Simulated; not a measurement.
# SnSrLi2B4, ωPBEh: a self-consistent calculation at fixed positions

Program: an electronic-structure code (development build), plane waves with its own PAW datasets. The cell is a known structure type with other elements put in, then strained and with its atoms displaced. It was generated, and needn't be a real material.

## Input

Lengths are in Å, energies in eV and positions fractional. Keys for the starting density, mixing and convergence are left out.

```yaml
crystal:
  lattice:
    - [-2.961559, 2.942895, 3.704799]
    - [2.840938, -2.653706, 3.36015]
    - [2.976313, 2.66846, -3.461592]
  atoms:
    - { symbol: Sn, position: [0.006756, 0.012133, 0.025452] }
    - { symbol: Sr, position: [0.522008, 0.50552, 0.001919] }
    - { symbol: Li, position: [0.233815, 0.728139, 0.467493] }
    - { symbol: Li, position: [0.742754, 0.231731, 0.465504] }
    - { symbol: B, position: [0.074834, 0.044736, 0.430316] }
    - { symbol: B, position: [0.980095, 0.38126, 0.014983] }
    - { symbol: B, position: [0.60752, 0.59818, 0.605246] }
    - { symbol: B, position: [0.397136, 0.971062, 0.00693] }
kpoints:
  mp_grid: { grid: [2, 2, 3], shift: [0, 0, 0] }
magnetization:
  spin_polarized: false
scf:
  occupations: { method: gaussian, width: 0.2564 }
hamiltonian:
  pseudopotentials: { kind: paw }
  xc: wpbeh
basis:
  ecutwfc: 420
```

## Result

The hybrid ran on the mesh above. Its free energy and density were then corrected to a 4×4×5 mesh, by adding the change that a PBE run showed between the two meshes.

- Free energy: -10590.7183 eV per cell, -1323.8398 eV per atom (its zero depends on the PAW datasets)
- Valence electrons: 42
- k-points at the start of the run: 8
- Spin: not polarised

Electrons near each atom are the smooth valence density's integral over a sphere (radii in Å: Sn 1.40, Sr 1.40, Li 1.40, B 1.15). The spheres may overlap, only waves up to 11 Å⁻¹ are summed, and the values aren't ionic charges.

| Atom | Electrons |
|---|---|
| Sn 1 | 12.97 |
| Sr 2 | 8.27 |
| Li 3 | 3.51 |
| Li 4 | 3.33 |
| B 5 | 2.72 |
| B 6 | 2.67 |
| B 7 | 2.45 |
| B 8 | 2.44 |

Long-wave Fourier components of the smooth valence density, as its integral over the cell times exp(-iG·r), in electrons:

| h k l | d, Å | Re | Im |
|---|---|---|---|
| 1 0 0 | 4.573 | 4.72 | -0.18 |
| 1 0 -1 | 4.563 | 4.95 | 2.97 |
| 0 1 0 | 4.409 | 4.60 | -1.02 |
| 0 1 -1 | 4.212 | 4.95 | 1.38 |
| 0 0 1 | 4.047 | 12.4 | -2.51 |
| 1 -1 0 | 4.018 | 12.3 | -0.31 |
| 1 1 -1 | 3.521 | 6.32 | -0.59 |
| 1 -1 -1 | 2.907 | 11.5 | 0.28 |
| 1 -1 1 | 2.798 | 11.4 | -0.04 |
| 2 0 -1 | 2.767 | 15.5 | 2.63 |
| 1 1 0 | 2.706 | 14.6 | -4.29 |
| 1 1 -2 | 2.610 | 14.1 | -2.62 |
| 0 2 -1 | 2.544 | 13.6 | 2.64 |
| 2 -1 -1 | 2.472 | 3.35 | 3.59 |

This state isn't known to be the ground state.
